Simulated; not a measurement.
# CaO3Ge, a composed functional: a self-consistent calculation at fixed positions

Program: an electronic-structure code (development build), plane waves with its own PAW datasets. The cell is a known structure type with other elements put in, at an estimated volume. It was generated, and needn't be a real material.

## Input

Lengths are in Å, energies in eV and positions fractional. Keys for the starting density, mixing and convergence are left out.

```yaml
crystal:
  lattice:
    - [3.576182, 0.0, 0.0]
    - [0.0, 3.576182, 0.0]
    - [0.0, 0.0, 3.576182]
  atoms:
    - { symbol: Ca, position: [0.5, 0.5, 0.5] }
    - { symbol: O, position: [0.5, 0.0, 0.0] }
    - { symbol: O, position: [0.0, 0.5, 0.0] }
    - { symbol: O, position: [0.0, 0.0, 0.5] }
    - { symbol: Ge, position: [0.0, 0.0, 0.0] }
kpoints:
  mp_grid: { grid: [3, 3, 3], shift: [0, 0, 0] }
magnetization:
  spin_polarized: false
scf:
  occupations: { method: gaussian, width: 0.0291 }
hamiltonian:
  pseudopotentials: { kind: paw }
  xc:
    exchange: pbe
    correlation: pbe
    exx: { coeff: 0.111, omega: 0.186 }
basis:
  ecutwfc: 420
```

## Result

The hybrid ran on the mesh above. Its free energy and density were then corrected to a 5×5×5 mesh, by adding the change that a PBE run showed between the two meshes.

- Free energy: -7817.2164 eV per cell, -1563.4433 eV per atom (its zero depends on the PAW datasets)
- Valence electrons: 42
- k-points at the start of the run: 4
- Spin: not polarised

Electrons near each atom are the smooth valence density's integral over a sphere (radii in Å: Ca 1.40, O 0.95, Ge 1.40). The spheres may overlap, only waves up to 11 Å⁻¹ are summed, and the values aren't ionic charges.

| Atom | Electrons |
|---|---|
| Ca 1 | 8.69 |
| O 2 | 5.95 |
| O 3 | 5.95 |
| O 4 | 5.95 |
| Ge 5 | 15.94 |

Long-wave Fourier components of the smooth valence density, as the integral over the cell of the density times exp(-iG·r), in electrons:

| h k l | d, Å | Re | Im |
|---|---|---|---|
| 0 0 1 | 3.576 | 8.88 | 0.00 |
| 0 1 0 | 3.576 | 8.88 | 0.00 |
| 1 0 0 | 3.576 | 8.88 | 0.00 |
| 0 1 1 | 2.529 | 9.36 | 0.00 |
| 0 1 -1 | 2.529 | 9.36 | 0.00 |
| 1 0 1 | 2.529 | 9.36 | 0.00 |
| 1 0 -1 | 2.529 | 9.36 | 0.00 |
| 1 1 0 | 2.529 | 9.36 | 0.00 |
| 1 -1 0 | 2.529 | 9.36 | 0.00 |
| 1 1 1 | 2.065 | -5.93 | 0.00 |
| 1 1 -1 | 2.065 | -5.93 | 0.00 |
| 1 -1 1 | 2.065 | -5.93 | 0.00 |
| 1 -1 -1 | 2.065 | -5.93 | 0.00 |
| 0 0 2 | 1.788 | 17.5 | 0.00 |

This state isn't known to be the ground state.
